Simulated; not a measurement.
# CdC4F6, PBE +U: a self-consistent calculation at fixed positions

Program: an electronic-structure code (development build), plane waves with its own PAW datasets. The cell is a known structure type with other elements put in, at an estimated volume. It was generated, and needn't be a real material.

## Input

Lengths are in Å, energies in eV and positions fractional. Keys for the starting density, mixing and convergence are left out.

```yaml
crystal:
  lattice:
    - [5.015094, 0.0, 0.0]
    - [-1.711639, 5.543106, 0.0]
    - [-2.140644, -2.364501, 5.629453]
  atoms:
    - { symbol: Cd, position: [0.0, 0.0, 0.0] }
    - { symbol: C, position: [0.211, 0.131, 0.8091] }
    - { symbol: C, position: [0.789, 0.869, 0.1909] }
    - { symbol: F, position: [0.3881, 0.0127, 0.7443] }
    - { symbol: F, position: [0.6119, 0.9873, 0.2557] }
    - { symbol: C, position: [0.192, 0.324, 0.7372] }
    - { symbol: C, position: [0.808, 0.676, 0.2628] }
    - { symbol: F, position: [0.3306, 0.4104, 0.617] }
    - { symbol: F, position: [0.6694, 0.5896, 0.383] }
    - { symbol: F, position: [0.028, 0.4587, 0.7829] }
    - { symbol: F, position: [0.972, 0.5413, 0.2171] }
kpoints:
  mp_grid: { grid: [4, 4, 3], shift: [0.0, 0.5, 0.0] }
magnetization:
  spin_polarized: false
scf:
  occupations: { method: gaussian, width: 0.066 }
  lower_state_search: "off"
hamiltonian:
  pseudopotentials: { kind: paw }
  xc: pbe
  hubbard:
    projectors: all-electron-ortho-atomic
    sites: [{ species: C, l: p, u_eff: 6.7 }]
basis:
  ecutwfc: 420
```

## Result

- Free energy: -14081.7954 eV per cell, -1280.1632 eV per atom (its zero depends on the PAW datasets)
- Energy extrapolated to zero smearing: -14081.7954 eV per cell
- Valence electrons: 78
- k-points at the start of the run: 24
- Spin: not polarised

Electrons near each atom are the smooth valence density's integral over a sphere (radii in Å: Cd 1.40, C 1.06, F 0.96). The spheres may overlap, only waves up to 11 Å⁻¹ are summed, and the values aren't ionic charges.

| Atom | Electrons |
|---|---|
| Cd 1 | 19.01 |
| C 2 | 4.75 |
| C 3 | 4.75 |
| F 4 | 6.81 |
| F 5 | 6.81 |
| C 6 | 5.50 |
| C 7 | 5.50 |
| F 8 | 6.89 |
| F 9 | 6.89 |
| F 10 | 6.84 |
| F 11 | 6.84 |

Eigenvalues of the Hubbard occupation matrices (for one spin):

- C 2 2p: 0.33 0.57 0.69
- C 3 2p: 0.33 0.57 0.69
- C 6 2p: 0.29 0.45 0.54
- C 7 2p: 0.29 0.45 0.54

Long-wave Fourier components of the smooth valence density, as its integral over the cell times exp(-iG·r), in electrons:

| h k l | d, Å | Re | Im |
|---|---|---|---|
| 0 0 1 | 5.630 | 12.0 | 0.00 |
| 0 1 0 | 5.111 | 8.44 | 0.00 |
| 0 1 -1 | 4.827 | 4.99 | 0.00 |
| 1 0 -1 | 4.503 | -4.37 | 0.00 |
| 1 0 0 | 4.308 | 16.3 | 0.00 |
| 1 -1 0 | 4.282 | 16.2 | 0.00 |
| 1 -1 -1 | 3.606 | 8.72 | 0.00 |
| 1 -1 1 | 3.239 | 5.13 | 0.00 |
| 0 1 1 | 3.215 | 34.8 | 0.00 |
| 1 1 -1 | 3.189 | 8.33 | 0.00 |
| 1 0 -2 | 3.045 | 15.6 | 0.00 |
| 0 1 -2 | 3.006 | 13.7 | 0.00 |
| 1 0 1 | 2.868 | 41.8 | 0.00 |
| 0 0 2 | 2.815 | -12.7 | 0.00 |

This state isn't known to be the ground state.
